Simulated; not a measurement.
# BaAg2S2, PBE: a self-consistent calculation at fixed positions

Program: an electronic-structure code (development build), plane waves with its own PAW datasets. The cell is disordered. It was generated, and needn't be a real material.

## Input

Lengths are in Å, energies in eV and positions fractional. Keys for the starting density, mixing and convergence are left out.

```yaml
crystal:
  lattice:
    - [4.138818, 0.625422, 0.858762]
    - [-0.244064, 5.299017, -1.205823]
    - [-0.2957, 1.069898, 5.606678]
  atoms:
    - { symbol: Ba, position: [0.185816, 0.407687, 0.720928] }
    - { symbol: Ag, position: [0.02115, 0.068271, 0.212786] }
    - { symbol: Ag, position: [0.581259, 0.672033, 0.10726] }
    - { symbol: S, position: [0.83063, 0.924525, 0.731958] }
    - { symbol: S, position: [0.395633, 0.896708, 0.517373] }
kpoints:
  mp_grid: { grid: [4, 4, 3], shift: [0.5, 0.5, 0.5] }
magnetization:
  spin_polarized: false
scf:
  occupations: { method: fermi_dirac }
  lower_state_search: "off"
hamiltonian:
  pseudopotentials: { kind: paw }
  xc: pbe
basis:
  ecutwfc: 420
```

## Result

- Free energy: -22935.4584 eV per cell, -4587.0917 eV per atom (its zero depends on the PAW datasets)
- Energy extrapolated to zero smearing: -22935.4138 eV per cell
- Valence electrons: 60
- k-points at the start of the run: 24
- Spin: not polarised

Electrons near each atom are the smooth valence density's integral over a sphere (radii in Å: Ba 1.40, Ag 1.40, S 1.32). The spheres may overlap, only waves up to 11 Å⁻¹ are summed, and the values aren't ionic charges.

| Atom | Electrons |
|---|---|
| Ba 1 | 7.40 |
| Ag 2 | 17.89 |
| Ag 3 | 17.97 |
| S 4 | 5.23 |
| S 5 | 5.29 |

Long-wave Fourier components of the smooth valence density, as the integral over the cell of the density times exp(-iG·r), in electrons:

| h k l | d, Å | Re | Im |
|---|---|---|---|
| 0 0 1 | 5.623 | 10.5 | -14.6 |
| 0 1 0 | 5.427 | 9.47 | 8.94 |
| 1 0 0 | 4.200 | 2.77 | 1.38 |
| 0 1 -1 | 3.991 | -7.88 | 16.2 |
| 0 1 1 | 3.823 | -1.96 | -2.36 |
| 1 0 1 | 3.692 | -0.24 | 4.89 |
| 1 1 0 | 3.424 | 7.10 | -18.6 |
| 1 -1 0 | 3.227 | 24.0 | 16.4 |
| 1 0 -1 | 3.111 | -7.46 | 9.57 |
| 1 1 1 | 3.089 | -15.5 | -23.1 |
| 1 -1 1 | 3.017 | 16.4 | -10.5 |
| 0 0 2 | 2.811 | -10.9 | -19.3 |
| 1 1 -1 | 2.784 | 20.4 | 2.86 |
| 0 2 0 | 2.713 | 3.93 | -12.5 |

This state isn't known to be the ground state.
